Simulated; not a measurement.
# Mn6Zn2N2, PBE: a self-consistent calculation at fixed positions

Program: an electronic-structure code (development build), plane waves with its own PAW datasets. The cell is strained, with displaced atoms. It was generated, and needn't be a real material.

## Input

Lengths are in Å, energies in eV and positions fractional. Keys for the starting density, mixing and convergence are left out.

```yaml
crystal:
  lattice:
    - [3.901179, -0.00428, -3.707804]
    - [0.000424, 3.803433, 0.004704]
    - [3.909347, 0.005128, 3.715972]
  atoms:
    - { symbol: Mn, position: [0.265971, 0.489723, 0.750086] }
    - { symbol: Mn, position: [0.74548, 0.484467, 0.261066] }
    - { symbol: Mn, position: [0.985545, 0.994793, 0.500524] }
    - { symbol: Mn, position: [0.488494, 0.01458, 0.990872] }
    - { symbol: Mn, position: [0.255551, 0.518929, 0.243256] }
    - { symbol: Mn, position: [0.761879, 0.511022, 0.754464] }
    - { symbol: Zn, position: [0.006581, 0.991828, 0.991682] }
    - { symbol: Zn, position: [0.495829, 0.015136, 0.486677] }
    - { symbol: "N", position: [0.996821, 0.484534, 0.505083] }
    - { symbol: "N", position: [0.484875, 0.499463, 0.978461] }
kpoints:
  mp_grid: { grid: [4, 5, 4], shift: [0.0, 0.5, 0.0] }
magnetization:
  spin_polarized: false
scf:
  occupations: { method: fermi_dirac }
  lower_state_search: "off"
hamiltonian:
  pseudopotentials: { kind: paw }
  xc: pbe
basis:
  ecutwfc: 420
```

## Result

- Free energy: -30799.8335 eV per cell, -3079.9833 eV per atom (its zero depends on the PAW datasets)
- Energy extrapolated to zero smearing: -30799.5700 eV per cell
- Valence electrons: 124
- k-points at the start of the run: 42
- Spin: not polarised

Electrons near each atom are the smooth valence density's integral over a sphere (radii in Å: Mn 1.40, Zn 1.40, N 1.02). The spheres may overlap, only waves up to 11 Å⁻¹ are summed, and the values aren't ionic charges.

| Atom | Electrons |
|---|---|
| Mn 1 | 15.43 |
| Mn 2 | 14.94 |
| Mn 3 | 15.24 |
| Mn 4 | 15.27 |
| Mn 5 | 15.31 |
| Mn 6 | 15.47 |
| Zn 7 | 11.56 |
| Zn 8 | 11.60 |
| N 9 | 5.29 |
| N 10 | 5.40 |

Long-wave Fourier components of the smooth valence density, as its integral over the cell times exp(-iG·r), in electrons:

| h k l | d, Å | Re | Im |
|---|---|---|---|
| 0 0 1 | 5.387 | -0.02 | 1.23 |
| 1 0 0 | 5.375 | -1.19 | -0.76 |
| 1 0 1 | 3.905 | -12.2 | -2.87 |
| 0 1 0 | 3.803 | -12.1 | -1.20 |
| 1 0 -1 | 3.712 | -12.0 | -4.20 |
| 0 1 1 | 3.110 | 0.14 | 0.08 |
| 1 -1 0 | 3.107 | 0.21 | -2.55 |
| 0 1 -1 | 3.104 | -0.17 | 0.71 |
| 1 1 0 | 3.102 | 1.78 | 2.22 |
| 1 1 1 | 2.725 | 2.24 | -2.89 |
| 1 -1 1 | 2.724 | 2.60 | 2.88 |
| 0 0 2 | 2.693 | 2.24 | 4.93 |
| 2 0 0 | 2.688 | 2.42 | 7.19 |
| 1 -1 -1 | 2.660 | 2.27 | -4.94 |

This state isn't known to be the ground state.
